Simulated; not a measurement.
# TaS4Tl3, PBE: a self-consistent calculation at fixed positions

Program: an electronic-structure code (development build), plane waves with its own PAW datasets. The cell is a crystal's, with a point defect. It was generated, and needn't be a real material.

## Input

Lengths are in Å, energies in eV and positions fractional. Keys for the starting density, mixing and convergence are left out.

```yaml
crystal:
  lattice:
    - [-3.847029, 3.87986, 3.867084]
    - [3.845317, -3.84392, 3.829432]
    - [3.939652, 3.936543, -3.831144]
  atoms:
    - { symbol: Ta, position: [0.382882, 0.387965, 0.366611] }
    - { symbol: S, position: [0.638565, 0.985017, 0.989045] }
    - { symbol: S, position: [0.990274, 0.999235, 0.644919] }
    - { symbol: S, position: [0.973946, 0.601188, 0.990244] }
    - { symbol: Tl, position: [0.01281, 0.529385, 0.518571] }
    - { symbol: Tl, position: [0.507746, 0.012836, 0.52278] }
    - { symbol: Tl, position: [0.495233, 0.484881, 0.989922] }
    - { symbol: S, position: [0.008313, 0.00065, 0.99266] }
kpoints:
  mp_grid: { grid: [3, 4, 3], shift: [0.5, 0.5, 0.0] }
magnetization:
  spin_polarized: false
scf:
  occupations: { method: gaussian, width: 0.1448 }
  lower_state_search: "off"
hamiltonian:
  pseudopotentials: { kind: paw }
  xc: pbe
basis:
  ecutwfc: 420
```

## Result

- Free energy: -47867.9797 eV per cell, -5983.4975 eV per atom (its zero depends on the PAW datasets)
- Energy extrapolated to zero smearing: -47867.9259 eV per cell
- Valence electrons: 76
- k-points at the start of the run: 18
- Spin: not polarised

Electrons near each atom are the smooth valence density's integral over a sphere (radii in Å: Ta 1.40, S 1.32, Tl 1.40). The spheres may overlap, only waves up to 11 Å⁻¹ are summed, and the values aren't ionic charges.

| Atom | Electrons |
|---|---|
| Ta 1 | 10.73 |
| S 2 | 5.04 |
| S 3 | 5.10 |
| S 4 | 5.02 |
| Tl 5 | 11.13 |
| Tl 6 | 11.14 |
| Tl 7 | 11.15 |
| S 8 | 5.14 |

Long-wave Fourier components of the smooth valence density, as the integral over the cell of the density times exp(-iG·r), in electrons:

| h k l | d, Å | Re | Im |
|---|---|---|---|
| 0 0 1 | 5.581 | -5.91 | 0.27 |
| 1 0 0 | 5.509 | -7.09 | -3.09 |
| 1 0 -1 | 5.474 | 3.47 | -0.14 |
| 0 1 0 | 5.471 | -7.84 | -3.28 |
| 0 1 -1 | 5.458 | 2.37 | -3.85 |
| 1 -1 0 | 5.450 | 2.95 | -1.24 |
| 1 -1 1 | 3.907 | 17.1 | -4.64 |
| 1 -1 -1 | 3.892 | 16.7 | 5.65 |
| 1 1 -1 | 3.848 | 14.8 | -4.09 |
| 1 0 1 | 3.215 | -5.76 | 11.2 |
| 0 1 1 | 3.203 | -5.90 | 9.56 |
| 0 1 -2 | 3.196 | -8.53 | 11.5 |
| 1 0 -2 | 3.195 | -8.00 | 10.6 |
| 1 1 0 | 3.177 | -5.29 | 13.9 |

This state isn't known to be the ground state.
